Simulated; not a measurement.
# Si6Al10, PBE: a self-consistent calculation at fixed positions

Program: an electronic-structure code (development build), plane waves with its own PAW datasets. The cell is a slab in vacuum. It was generated, and needn't be a real material.

## Input

Lengths are in Å, energies in eV and positions fractional. Keys for the starting density, mixing and convergence are left out.

```yaml
crystal:
  lattice:
    - [4.781373, 0.0, 0.0]
    - [-2.347746, -6.777614, 0.0]
    - [0.0, 0.0, 19.72986]
  atoms:
    - { symbol: Si, position: [0.090231, 0.039128, 0.150921] }
    - { symbol: Si, position: [0.584335, 0.975163, 0.142654] }
    - { symbol: Si, position: [0.721098, 0.836449, 0.302414] }
    - { symbol: Si, position: [0.101394, 0.447629, 0.201205] }
    - { symbol: Si, position: [0.452205, 0.175982, 0.312873] }
    - { symbol: Si, position: [0.587137, 0.473065, 0.08676] }
    - { symbol: Al, position: [0.952354, 0.306531, 0.085789] }
    - { symbol: Al, position: [0.738056, 0.851348, 0.022181] }
    - { symbol: Al, position: [0.571049, 0.696153, 0.198623] }
    - { symbol: Al, position: [0.960121, 0.180143, 0.225428] }
    - { symbol: Al, position: [0.222098, 0.829883, 0.254049] }
    - { symbol: Al, position: [0.124937, 0.700871, 0.073102] }
    - { symbol: Al, position: [0.438465, 0.090024, 0.029485] }
    - { symbol: Al, position: [0.398023, 0.335175, 0.197262] }
    - { symbol: Al, position: [0.852029, 0.522343, 0.307068] }
    - { symbol: Al, position: [0.385685, 0.539153, 0.314534] }
kpoints:
  mp_grid: { grid: [4, 3, 1], shift: [0.5, 0.5, 0.0] }
magnetization:
  spin_polarized: false
scf:
  occupations: { method: fermi_dirac }
  lower_state_search: "off"
hamiltonian:
  pseudopotentials: { kind: paw }
  xc: pbe
basis:
  ecutwfc: 420
```

## Result

- Free energy: -9172.3231 eV per cell, -573.2702 eV per atom (its zero depends on the PAW datasets)
- Energy extrapolated to zero smearing: -9172.2192 eV per cell
- Valence electrons: 54
- k-points at the start of the run: 6
- Spin: not polarised

Electrons near each atom are the smooth valence density's integral over a sphere (radii in Å: Si 1.40, Al 1.40). The spheres may overlap, only waves up to 11 Å⁻¹ are summed, and the values aren't ionic charges.

| Atom | Electrons |
|---|---|
| Si 1 | 3.98 |
| Si 2 | 3.80 |
| Si 3 | 3.61 |
| Si 4 | 4.46 |
| Si 5 | 3.14 |
| Si 6 | 3.36 |
| Al 7 | 2.29 |
| Al 8 | 1.93 |
| Al 9 | 2.83 |
| Al 10 | 3.39 |
| Al 11 | 2.35 |
| Al 12 | 2.04 |
| Al 13 | 2.01 |
| Al 14 | 3.37 |
| Al 15 | 2.44 |
| Al 16 | 2.61 |

Long-wave Fourier components of the smooth valence density, as its integral over the cell times exp(-iG·r), in electrons:

| h k l | d, Å | Re | Im |
|---|---|---|---|
| 0 0 1 | 19.730 | 17.3 | -39.5 |
| 0 0 2 | 9.865 | -13.8 | -13.6 |
| 0 1 0 | 6.778 | 0.67 | -0.46 |
| 0 0 3 | 6.577 | 0.49 | 1.46 |
| 0 1 1 | 6.410 | 1.17 | -0.02 |
| 0 1 -1 | 6.410 | 2.70 | -1.25 |
| 0 1 2 | 5.586 | -0.36 | -0.48 |
| 0 1 -2 | 5.586 | 3.67 | 1.72 |
| 0 0 4 | 4.933 | 1.03 | -6.11 |
| 0 1 3 | 4.720 | -1.01 | 2.17 |
| 0 1 -3 | 4.720 | 0.23 | 3.26 |
| 1 0 0 | 4.518 | -2.82 | 0.42 |
| 1 -1 0 | 4.500 | 1.99 | 1.79 |
| 1 0 1 | 4.404 | -0.58 | 1.99 |

This state isn't known to be the ground state.
